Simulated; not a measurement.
# CdY, r2SCAN: a self-consistent calculation at fixed positions

Program: an electronic-structure code (development build), plane waves with its own PAW datasets. The cell is a known structure type with other elements put in, then strained and with its atoms displaced. It was generated, and needn't be a real material.

## Input

Lengths are in Å, energies in eV and positions fractional. Keys for the starting density, mixing and convergence are left out.

```yaml
crystal:
  lattice:
    - [4.122668, 0.047435, -0.079003]
    - [0.047435, 3.957082, 0.066411]
    - [-0.079003, 0.066411, 3.995314]
  atoms:
    - { symbol: Cd, position: [0.057655, 0.042269, 0.993498] }
    - { symbol: "Y", position: [0.49686, 0.500453, 0.532303] }
kpoints:
  mp_grid: { grid: [5, 5, 5], shift: [0.5, 0.0, 0.0] }
magnetization:
  spin_polarized: false
scf:
  occupations: { method: methfessel_paxton, width: 0.1271 }
  lower_state_search: "off"
hamiltonian:
  pseudopotentials: { kind: paw }
  xc: r2scan
basis:
  ecutwfc: 500
```

## Result

- Free energy: -12128.2375 eV per cell, -6064.1188 eV per atom (its zero depends on the PAW datasets)
- Energy extrapolated to zero smearing: -12128.2377 eV per cell
- Valence electrons: 31
- k-points at the start of the run: 63
- Spin: not polarised

Electrons near each atom are the smooth valence density's integral over a sphere (radii in Å: Cd 1.40, Y 1.40). The spheres may overlap, only waves up to 11 Å⁻¹ are summed, and the values aren't ionic charges.

| Atom | Electrons |
|---|---|
| Cd 1 | 18.70 |
| Y 2 | 8.63 |

Long-wave Fourier components of the smooth valence density, as the integral over the cell of the density times exp(-iG·r), in electrons:

| h k l | d, Å | Re | Im |
|---|---|---|---|
| 1 0 0 | 4.119 | 8.03 | -5.84 |
| 0 0 1 | 3.991 | 9.18 | 2.02 |
| 0 1 0 | 3.955 | 8.50 | -4.13 |
| 1 0 -1 | 2.925 | 17.0 | -4.10 |
| 1 1 0 | 2.888 | 15.5 | -7.61 |
| 0 1 1 | 2.858 | 17.4 | -3.89 |
| 1 -1 0 | 2.818 | 17.5 | -1.13 |
| 1 0 1 | 2.812 | 16.8 | -4.91 |
| 0 1 -1 | 2.763 | 16.6 | -2.89 |
| 1 -1 -1 | 2.360 | 7.12 | -2.38 |
| 1 1 -1 | 2.343 | 4.81 | -7.61 |
| 1 1 1 | 2.337 | 5.31 | -5.33 |
| 1 -1 1 | 2.249 | 6.92 | 0.06 |
| 2 0 0 | 2.060 | 10.2 | -6.22 |

This state isn't known to be the ground state.
